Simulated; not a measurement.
# Tm7, PBE: a self-consistent calculation at fixed positions

Program: an electronic-structure code (development build), plane waves with its own PAW datasets. The cell is a crystal's, with a point defect. It was generated, and needn't be a real material.

## Input

Lengths are in Å, energies in eV and positions fractional. Keys for the starting density, mixing and convergence are left out.

```yaml
crystal:
  lattice:
    - [1.729084, 2.999997, -5.564361]
    - [-3.489024, 6.196967, 0.098812]
    - [1.824139, 3.234035, 5.723709]
  atoms:
    - { symbol: Tm, position: [0.046009, 0.168548, 0.302239] }
    - { symbol: Tm, position: [0.024464, 0.626478, 0.290312] }
    - { symbol: Tm, position: [0.567746, 0.135654, 0.831693] }
    - { symbol: Tm, position: [0.521867, 0.673812, 0.786474] }
    - { symbol: Tm, position: [0.448643, 0.340772, 0.196462] }
    - { symbol: Tm, position: [0.959954, 0.326995, 0.695358] }
    - { symbol: Tm, position: [0.924175, 0.841521, 0.705886] }
kpoints:
  mp_grid: { grid: [4, 3, 4], shift: [0.5, 0.0, 0.0] }
magnetization:
  spin_polarized: false
scf:
  occupations: { method: gaussian, width: 0.0237 }
  lower_state_search: "off"
hamiltonian:
  pseudopotentials: { kind: paw }
  xc: pbe
basis:
  ecutwfc: 420
```

## Result

- Free energy: -90376.6619 eV per cell, -12910.9517 eV per atom (its zero depends on the PAW datasets)
- Energy extrapolated to zero smearing: -90376.6251 eV per cell
- Valence electrons: 161
- k-points at the start of the run: 24
- Spin: not polarised

Electrons near each atom are the smooth valence density's integral over a sphere (radii in Å: Tm 1.40). The spheres may overlap, only waves up to 11 Å⁻¹ are summed, and the values aren't ionic charges.

| Atom | Electrons |
|---|---|
| Tm 1 | 20.92 |
| Tm 2 | 20.90 |
| Tm 3 | 20.91 |
| Tm 4 | 20.90 |
| Tm 5 | 20.87 |
| Tm 6 | 20.91 |
| Tm 7 | 20.89 |

Long-wave Fourier components of the smooth valence density, as its integral over the cell times exp(-iG·r), in electrons:

| h k l | d, Å | Re | Im |
|---|---|---|---|
| 0 1 0 | 6.100 | -9.74 | -18.7 |
| 1 0 -1 | 5.640 | -4.55 | 20.4 |
| 0 1 1 | 5.538 | -21.0 | 13.3 |
| 0 0 1 | 5.482 | -2.69 | 17.8 |
| 1 1 0 | 5.348 | -4.07 | 16.7 |
| 1 0 0 | 5.323 | 19.0 | 10.0 |
| 1 -1 -1 | 4.153 | 19.5 | 4.52 |
| 1 1 -1 | 4.129 | -12.3 | 12.2 |
| 1 1 1 | 3.585 | 16.4 | 14.1 |
| 0 2 1 | 3.416 | -12.8 | -18.0 |
| 0 1 -1 | 3.377 | 19.6 | -20.1 |
| 1 2 0 | 3.364 | -9.11 | 7.85 |
| 1 -1 0 | 3.345 | 9.21 | 2.09 |
| 1 -1 -2 | 3.277 | -6.87 | 12.8 |

This state isn't known to be the ground state.
